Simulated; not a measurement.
# Cr3Al12, LDA: a self-consistent calculation at fixed positions

Program: an electronic-structure code (development build), plane waves with its own PAW datasets. The cell is disordered. It was generated, and needn't be a real material.

## Input

Lengths are in Å, energies in eV and positions fractional. Keys for the starting density, mixing and convergence are left out.

```yaml
crystal:
  lattice:
    - [7.129478, -1.583529, -0.623424]
    - [0.700469, 5.281743, -0.719445]
    - [0.071844, 0.052963, 6.116351]
  atoms:
    - { symbol: Cr, position: [0.333252, 0.93508, 0.167072] }
    - { symbol: Cr, position: [0.282394, 0.369513, 0.968463] }
    - { symbol: Al, position: [0.839071, 0.199853, 0.257787] }
    - { symbol: Cr, position: [0.532579, 0.402172, 0.326273] }
    - { symbol: Al, position: [0.68258, 0.638603, 0.703268] }
    - { symbol: Al, position: [0.05536, 0.433998, 0.581961] }
    - { symbol: Al, position: [0.608547, 0.978973, 0.476127] }
    - { symbol: Al, position: [0.879955, 0.364452, 0.901509] }
    - { symbol: Al, position: [0.364295, 0.777278, 0.745053] }
    - { symbol: Al, position: [0.667118, 0.753147, 0.109358] }
    - { symbol: Al, position: [0.580071, 0.131913, 0.938867] }
    - { symbol: Al, position: [0.317012, 0.164022, 0.56651] }
    - { symbol: Al, position: [0.050692, 0.798646, 0.878707] }
    - { symbol: Al, position: [0.999764, 0.949641, 0.514425] }
    - { symbol: Al, position: [0.066782, 0.606477, 0.226785] }
kpoints:
  mp_grid: { grid: [3, 4, 3], shift: [0.0, 0.5, 0.0] }
magnetization:
  spin_polarized: false
scf:
  occupations: { method: fermi_dirac }
  lower_state_search: "off"
hamiltonian:
  pseudopotentials: { kind: paw }
  xc: lda
basis:
  ecutwfc: 420
```

## Result

- Free energy: -16115.7501 eV per cell, -1074.3833 eV per atom (its zero depends on the PAW datasets)
- Energy extrapolated to zero smearing: -16115.5104 eV per cell
- Valence electrons: 78
- k-points at the start of the run: 18
- Spin: not polarised

Electrons near each atom are the smooth valence density's integral over a sphere (radii in Å: Cr 1.40, Al 1.40). The spheres may overlap, only waves up to 11 Å⁻¹ are summed, and the values aren't ionic charges.

| Atom | Electrons |
|---|---|
| Cr 1 | 13.38 |
| Cr 2 | 13.23 |
| Al 3 | 2.47 |
| Cr 4 | 13.34 |
| Al 5 | 2.34 |
| Al 6 | 2.51 |
| Al 7 | 2.43 |
| Al 8 | 2.50 |
| Al 9 | 2.37 |
| Al 10 | 2.33 |
| Al 11 | 2.47 |
| Al 12 | 2.49 |
| Al 13 | 2.41 |
| Al 14 | 2.39 |
| Al 15 | 2.46 |

Long-wave Fourier components of the smooth valence density, as its integral over the cell times exp(-iG·r), in electrons:

| h k l | d, Å | Re | Im |
|---|---|---|---|
| 1 0 0 | 7.283 | -18.5 | -17.4 |
| 0 0 1 | 6.048 | 11.2 | -15.9 |
| 0 1 0 | 5.316 | -5.37 | -9.21 |
| 1 0 -1 | 4.862 | 2.06 | -28.4 |
| 1 -1 0 | 4.477 | 4.67 | -8.88 |
| 1 0 1 | 4.469 | -3.16 | -1.53 |
| 0 1 -1 | 4.278 | 1.62 | 0.85 |
| 1 1 0 | 4.131 | 0.29 | 2.34 |
| 0 1 1 | 3.758 | -0.76 | -4.30 |
| 1 -1 1 | 3.701 | -12.3 | 8.04 |
| 1 1 -1 | 3.677 | -4.59 | 10.3 |
| 2 0 0 | 3.641 | -3.64 | 7.26 |
| 1 -1 -1 | 3.504 | 11.5 | 2.03 |
| 2 0 -1 | 3.245 | -18.4 | 15.1 |

This state isn't known to be the ground state.
